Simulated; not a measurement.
# RbAg5, PBE: a self-consistent calculation at fixed positions

Program: an electronic-structure code (development build), plane waves with its own PAW datasets. The cell is a known structure type with other elements put in, then strained and with its atoms displaced. It was generated, and needn't be a real material.

## Input

Lengths are in Å, energies in eV and positions fractional. Keys for the starting density, mixing and convergence are left out.

```yaml
crystal:
  lattice:
    - [5.844724, 0.003282, 0.054236]
    - [-2.919519, 5.069771, 0.029717]
    - [0.041811, 0.050593, 4.479132]
  atoms:
    - { symbol: Rb, position: [0.994114, 0.011252, 0.104975] }
    - { symbol: Ag, position: [0.297553, 0.695243, 0.046655] }
    - { symbol: Ag, position: [0.666095, 0.390038, 0.970851] }
    - { symbol: Ag, position: [0.444434, 0.936395, 0.489763] }
    - { symbol: Ag, position: [0.484237, 0.523835, 0.421834] }
    - { symbol: Ag, position: [0.007063, 0.538297, 0.497376] }
kpoints:
  mp_grid: { grid: [4, 4, 4], shift: [0.0, 0.5, 0.5] }
magnetization:
  spin_polarized: false
scf:
  occupations: { method: fermi_dirac, width: 0.0244 }
  lower_state_search: "off"
hamiltonian:
  pseudopotentials: { kind: paw }
  xc: pbe
basis:
  ecutwfc: 420
```

## Result

- Free energy: -41217.6134 eV per cell, -6869.6022 eV per atom (its zero depends on the PAW datasets)
- Energy extrapolated to zero smearing: -41217.6102 eV per cell
- Valence electrons: 104
- k-points at the start of the run: 32
- Spin: not polarised

Electrons near each atom are the smooth valence density's integral over a sphere (radii in Å: Rb 1.40, Ag 1.40). The spheres may overlap, only waves up to 11 Å⁻¹ are summed, and the values aren't ionic charges.

| Atom | Electrons |
|---|---|
| Rb 1 | 7.52 |
| Ag 2 | 18.39 |
| Ag 3 | 18.06 |
| Ag 4 | 18.32 |
| Ag 5 | 18.23 |
| Ag 6 | 18.26 |

Long-wave Fourier components of the smooth valence density, as its integral over the cell times exp(-iG·r), in electrons:

| h k l | d, Å | Re | Im |
|---|---|---|---|
| 0 1 0 | 5.070 | -28.5 | 17.1 |
| 1 0 0 | 5.065 | -21.7 | -9.13 |
| 1 -1 0 | 5.062 | -25.7 | -3.98 |
| 0 0 1 | 4.478 | -9.82 | -14.1 |
| 1 0 1 | 3.401 | -2.43 | 9.78 |
| 0 1 1 | 3.394 | 8.13 | -4.64 |
| 1 -1 1 | 3.362 | 13.1 | -11.2 |
| 1 -1 -1 | 3.346 | -0.28 | -0.71 |
| 0 1 -1 | 3.320 | -4.80 | -9.10 |
| 1 0 -1 | 3.310 | 11.0 | 1.68 |
| 1 1 0 | 2.927 | 19.5 | -9.45 |
| 1 -2 0 | 2.925 | 12.3 | 21.5 |
| 2 -1 0 | 2.922 | 13.5 | 9.83 |
| 0 2 0 | 2.535 | 24.6 | 2.90 |

This state isn't known to be the ground state.
